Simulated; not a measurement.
# Zr2Pd, r2SCAN: a self-consistent calculation at fixed positions

Program: an electronic-structure code (development build), plane waves with its own PAW datasets. The cell is a known structure type with other elements put in, at an estimated volume. It was generated, and needn't be a real material.

## Input

Lengths are in Å, energies in eV and positions fractional. Keys for the starting density, mixing and convergence are left out.

```yaml
crystal:
  lattice:
    - [0.0, 3.226829, 0.0]
    - [3.226829, 0.0, 0.0]
    - [1.613415, 1.613415, -5.67062]
  atoms:
    - { symbol: Zr, position: [0.34, 0.34, 0.32] }
    - { symbol: Zr, position: [0.66, 0.66, 0.68] }
    - { symbol: Pd, position: [0.0, 0.0, 0.0] }
kpoints:
  mp_grid: { grid: [6, 6, 3], shift: [0.5, 0.5, 0.0] }
magnetization:
  spin_polarized: false
scf:
  occupations: { method: fermi_dirac }
  lower_state_search: "off"
hamiltonian:
  pseudopotentials: { kind: paw }
  xc: r2scan
basis:
  ecutwfc: 500
```

## Result

- Free energy: -15377.2468 eV per cell, -5125.7489 eV per atom (its zero depends on the PAW datasets)
- Energy extrapolated to zero smearing: -15377.2095 eV per cell
- Valence electrons: 42
- k-points at the start of the run: 33
- Spin: not polarised

Electrons near each atom are the smooth valence density's integral over a sphere (radii in Å: Zr 1.40, Pd 1.40). The spheres may overlap, only waves up to 11 Å⁻¹ are summed, and the values aren't ionic charges.

| Atom | Electrons |
|---|---|
| Zr 1 | 10.05 |
| Zr 2 | 10.05 |
| Pd 3 | 17.41 |

Long-wave Fourier components of the smooth valence density, as its integral over the cell times exp(-iG·r), in electrons:

| h k l | d, Å | Re | Im |
|---|---|---|---|
| 0 0 1 | 5.671 | 7.58 | 0.00 |
| 0 1 0 | 3.104 | 5.46 | 0.00 |
| 0 1 1 | 3.104 | 5.47 | 0.00 |
| 1 0 0 | 3.104 | 5.46 | 0.00 |
| 1 0 1 | 3.104 | 5.47 | 0.00 |
| 0 0 2 | 2.835 | 4.26 | 0.00 |
| 0 1 2 | 2.454 | 18.5 | 0.00 |
| 0 1 -1 | 2.454 | 18.5 | 0.00 |
| 1 0 2 | 2.454 | 18.5 | 0.00 |
| 1 0 -1 | 2.454 | 18.5 | 0.00 |
| 1 1 1 | 2.282 | 16.8 | 0.00 |
| 1 -1 0 | 2.282 | 16.8 | 0.00 |
| 1 1 0 | 2.117 | 5.07 | 0.00 |
| 1 1 2 | 2.117 | 5.08 | 0.00 |

This state isn't known to be the ground state.
